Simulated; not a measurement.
# Ag, r2SCAN: a self-consistent calculation at fixed positions

Program: an electronic-structure code (development build), plane waves with its own PAW datasets. The system is an isolated atom, molecule or cluster in a periodic box.

## Input

Lengths are in Å, energies in eV and positions fractional. Keys for the starting density, mixing and convergence are left out.

```yaml
crystal:
  lattice:
    - [11.431512, 0.0, 0.0]
    - [0.0, 9.814871, 0.0]
    - [0.0, 0.0, 8.655721]
  atoms:
    - { symbol: Ag, position: [0.429986, 0.315058, 0.344323] }
kpoints:
  mp_grid: { grid: [1, 1, 1], shift: [0.0, 0.0, 0.0] }
magnetization:
  spin_polarized: false
scf:
  occupations: { method: fermi_dirac }
  lower_state_search: "off"
hamiltonian:
  pseudopotentials: { kind: paw }
  xc: r2scan
basis:
  ecutwfc: 500
```

## Result

- Free energy: -7600.8552 eV per cell, -7600.8552 eV per atom (its zero depends on the PAW datasets)
- Energy extrapolated to zero smearing: -7600.7859 eV per cell
- Valence electrons: 19
- k-points at the start of the run: 1
- Spin: not polarised

Electrons near each atom are the smooth valence density's integral over a sphere (radii in Å: Ag 1.40). The spheres may overlap, only waves up to 11 Å⁻¹ are summed, and the values aren't ionic charges.

| Atom | Electrons |
|---|---|
| Ag 1 | 17.81 |

Long-wave Fourier components of the smooth valence density, as its integral over the cell times exp(-iG·r), in electrons:

| h k l | d, Å | Re | Im |
|---|---|---|---|
| 1 0 0 | 11.431 | -16.6 | -7.83 |
| 0 1 0 | 9.815 | -7.22 | -16.7 |
| 0 0 1 | 8.656 | -10.0 | -14.9 |
| 1 1 0 | 7.447 | -0.55 | 17.6 |
| 1 -1 0 | 7.447 | 13.2 | -11.6 |
| 1 0 1 | 6.901 | 2.65 | 17.2 |
| 1 0 -1 | 6.901 | 14.9 | -8.92 |
| 0 1 1 | 6.492 | -9.28 | 14.5 |
| 0 1 -1 | 6.492 | 16.9 | 3.15 |
| 2 0 0 | 5.716 | 10.7 | 12.9 |
| 1 1 1 | 5.645 | 14.2 | -8.90 |
| 1 1 -1 | 5.645 | -13.6 | -9.77 |
| 1 -1 1 | 5.645 | -16.2 | -4.23 |
| 1 -1 -1 | 5.645 | 2.16 | 16.6 |

This state isn't known to be the ground state.
